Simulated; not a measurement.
# PdNaSi, PBE: a self-consistent calculation at fixed positions

Program: an electronic-structure code (development build), plane waves with its own PAW datasets. The cell is a known structure type with other elements put in, at an estimated volume. It was generated, and needn't be a real material.

## Input

Lengths are in Å, energies in eV and positions fractional. Keys for the starting density, mixing and convergence are left out.

```yaml
crystal:
  lattice:
    - [3.935724, 0.0, 0.0]
    - [-1.967862, 3.408438, 0.0]
    - [0.0, 0.0, 3.847031]
  atoms:
    - { symbol: Pd, position: [0.6667, 0.3333, 0.5] }
    - { symbol: Na, position: [0.0, 0.0, 0.0] }
    - { symbol: Si, position: [0.3333, 0.6667, 0.5] }
kpoints:
  mp_grid: { grid: [5, 5, 5], shift: [0.0, 0.0, 0.5] }
magnetization:
  spin_polarized: false
scf:
  occupations: { method: fermi_dirac, width: 0.0223 }
  lower_state_search: "off"
hamiltonian:
  pseudopotentials: { kind: paw }
  xc: pbe
basis:
  ecutwfc: 420
```

## Result

- Free energy: -9095.3340 eV per cell, -3031.7780 eV per atom (its zero depends on the PAW datasets)
- Energy extrapolated to zero smearing: -9095.3328 eV per cell
- Valence electrons: 31
- k-points at the start of the run: 27
- Spin: not polarised

Electrons near each atom are the smooth valence density's integral over a sphere (radii in Å: Pd 1.40, Na 1.40, Si 1.40). The spheres may overlap, only waves up to 11 Å⁻¹ are summed, and the values aren't ionic charges.

| Atom | Electrons |
|---|---|
| Pd 1 | 17.66 |
| Na 2 | 8.50 |
| Si 3 | 3.73 |

Long-wave Fourier components of the smooth valence density, as its integral over the cell times exp(-iG·r), in electrons:

| h k l | d, Å | Re | Im |
|---|---|---|---|
| 0 0 1 | 3.847 | -8.17 | 0.00 |
| 0 1 0 | 3.408 | -0.09 | -9.82 |
| 1 0 0 | 3.408 | -0.09 | 9.82 |
| 1 -1 0 | 3.408 | -0.10 | -9.81 |
| 0 1 1 | 2.551 | 11.5 | 8.16 |
| 0 1 -1 | 2.551 | 11.5 | 8.16 |
| 1 0 1 | 2.551 | 11.5 | -8.16 |
| 1 0 -1 | 2.551 | 11.5 | -8.16 |
| 1 -1 1 | 2.551 | 11.5 | 8.16 |
| 1 -1 -1 | 2.551 | 11.5 | 8.16 |
| 1 1 0 | 1.968 | 12.4 | 0.00 |
| 1 -2 0 | 1.968 | 12.4 | 0.00 |
| 2 -1 0 | 1.968 | 12.4 | 0.00 |
| 0 0 2 | 1.923 | 12.2 | 0.00 |

This state isn't known to be the ground state.
